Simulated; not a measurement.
# Ni2Se2, PBE: a self-consistent calculation at fixed positions

Program: an electronic-structure code (development build), plane waves with its own PAW datasets. The cell is a known structure type with other elements put in, at an estimated volume. It was generated, and needn't be a real material.

## Input

Lengths are in Å, energies in eV and positions fractional. Keys for the starting density, mixing and convergence are left out.

```yaml
crystal:
  lattice:
    - [5.28233684, 2.64116842, 2.64116842]
    - [2.64116842, 5.28233684, 2.64116842]
    - [2.64116842, 2.64116842, 5.28233684]
  atoms:
    - { symbol: Ni, position: [0.0, 0.0, 0.0], spin: 2.0 }
    - { symbol: Ni, position: [0.5, 0.5, 0.5], spin: -2.0 }
    - { symbol: Se, position: [0.25, 0.25, 0.25] }
    - { symbol: Se, position: [0.75, 0.75, 0.75] }
kpoints:
  mp_grid: { grid: [6, 6, 6], shift: [0.0, 0.0, 0.0] }
magnetization:
  spin_polarized: true
scf:
  occupations: { method: gaussian, width: 0.0118 }
hamiltonian:
  pseudopotentials: { kind: paw }
  xc: pbe
basis:
  ecutwfc: 420
```

## Result

- Free energy: -22617.6291 eV per cell, -5654.4073 eV per atom (its zero depends on the PAW datasets)
- Energy extrapolated to zero smearing: -22617.6289 eV per cell
- Valence electrons: 68
- k-points at the start of the run: 32
- Spin: collinear
- Total spin moment of the cell: about 0.0 μB

Electrons near each atom are the smooth valence density's integral over a sphere (radii in Å: Ni 1.38, Se 1.40). The spheres may overlap, only waves up to 11 Å⁻¹ are summed, and the values aren't ionic charges. The spin moments are the program's own, from other spheres that don't overlap.

| Atom | Electrons | Spin moment, μB |
|---|---|---|
| Ni 1 | 17.31 | 0.80 |
| Ni 2 | 17.31 | -0.80 |
| Se 3 | 15.01 | 0.00 |
| Se 4 | 15.01 | 0.00 |

Long-wave Fourier components of the smooth valence density, as the integral over the cell of the density times exp(-iG·r), in electrons:

| h k l | d, Å | Re | Im |
|---|---|---|---|
| 0 1 1 | 3.050 | 5.40 | 0.00 |
| 1 0 1 | 3.050 | 5.40 | 0.00 |
| 1 1 0 | 3.050 | 5.40 | 0.00 |
| 2 2 2 | 3.050 | 5.41 | 0.00 |
| 1 1 2 | 2.641 | 45.1 | 0.00 |
| 1 2 1 | 2.641 | 45.1 | 0.00 |
| 2 1 1 | 2.641 | 45.1 | 0.00 |
| 2 3 3 | 1.868 | 34.3 | 0.00 |
| 0 1 -1 | 1.868 | 34.3 | 0.00 |
| 3 2 3 | 1.868 | 34.3 | 0.00 |
| 1 0 -1 | 1.868 | 34.3 | 0.00 |
| 1 -1 0 | 1.868 | 34.3 | 0.00 |
| 3 3 2 | 1.868 | 34.3 | 0.00 |
| 2 3 1 | 1.593 | 4.81 | 0.00 |

This state isn't known to be the ground state.
